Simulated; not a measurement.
# Sn3Cu3Zn2Sm2, PBE: a self-consistent calculation at fixed positions

Program: an electronic-structure code (development build), plane waves with its own PAW datasets. The cell is a stack of two films. It was generated, and needn't be a real material.

## Input

Lengths are in Å, energies in eV and positions fractional. Keys for the starting density, mixing and convergence are left out.

```yaml
crystal:
  lattice:
    - [3.59785, -0.02567, -0.145415]
    - [0.02567, -3.497628, 0.15681]
    - [-0.735079, -0.792682, 18.571859]
  atoms:
    - { symbol: Sn, position: [0.939332, 0.296655, 0.045593] }
    - { symbol: Sn, position: [0.989564, 0.301426, 0.223334] }
    - { symbol: Sn, position: [0.926548, 0.299596, 0.389937] }
    - { symbol: Cu, position: [0.488374, 0.767163, 0.130946] }
    - { symbol: Cu, position: [0.503971, 0.805114, 0.297343] }
    - { symbol: Cu, position: [0.493707, 0.777417, 0.47596] }
    - { symbol: Zn, position: [0.925433, 0.83691, 0.589215] }
    - { symbol: Zn, position: [0.939036, 0.84929, 0.814559] }
    - { symbol: Sm, position: [0.390654, 0.285687, 0.705164] }
    - { symbol: Sm, position: [0.390627, 0.411717, 0.931482] }
kpoints:
  mp_grid: { grid: [5, 5, 1], shift: [0.0, 0.0, 0.0] }
magnetization:
  spin_polarized: false
scf:
  occupations: { method: fermi_dirac }
  lower_state_search: "off"
hamiltonian:
  pseudopotentials: { kind: paw }
  xc: pbe
basis:
  ecutwfc: 420
```

## Result

- Free energy: -61064.4684 eV per cell, -6106.4468 eV per atom (its zero depends on the PAW datasets)
- Energy extrapolated to zero smearing: -61063.6451 eV per cell
- Valence electrons: 155
- k-points at the start of the run: 13
- Spin: not polarised

Electrons near each atom are the smooth valence density's integral over a sphere (radii in Å: Sn 1.40, Cu 1.40, Zn 1.40, Sm 1.40). The spheres may overlap, only waves up to 11 Å⁻¹ are summed, and the values aren't ionic charges.

| Atom | Electrons |
|---|---|
| Sn 1 | 12.33 |
| Sn 2 | 12.19 |
| Sn 3 | 12.12 |
| Cu 4 | 18.26 |
| Cu 5 | 18.37 |
| Cu 6 | 18.17 |
| Zn 7 | 11.02 |
| Zn 8 | 11.14 |
| Sm 9 | 13.68 |
| Sm 10 | 13.85 |

Long-wave Fourier components of the smooth valence density, as its integral over the cell times exp(-iG·r), in electrons:

| h k l | d, Å | Re | Im |
|---|---|---|---|
| 0 0 1 | 18.472 | -1.92 | -22.1 |
| 0 0 2 | 9.236 | -3.69 | 0.20 |
| 0 0 3 | 6.157 | -3.37 | -5.74 |
| 0 0 4 | 4.618 | 2.92 | 1.63 |
| 0 0 5 | 3.694 | -17.3 | -2.65 |
| 1 0 0 | 3.589 | -19.2 | 1.75 |
| 1 0 -1 | 3.578 | -2.69 | -19.6 |
| 0 1 0 | 3.487 | 0.69 | 19.4 |
| 0 1 1 | 3.483 | -1.52 | -17.2 |
| 1 0 1 | 3.471 | 11.3 | 7.40 |
| 1 0 -2 | 3.440 | -1.08 | 3.17 |
| 0 1 -1 | 3.373 | -23.8 | -18.1 |
| 0 1 2 | 3.362 | -3.08 | -0.38 |
| 1 0 2 | 3.257 | -2.07 | 2.48 |

This state isn't known to be the ground state.
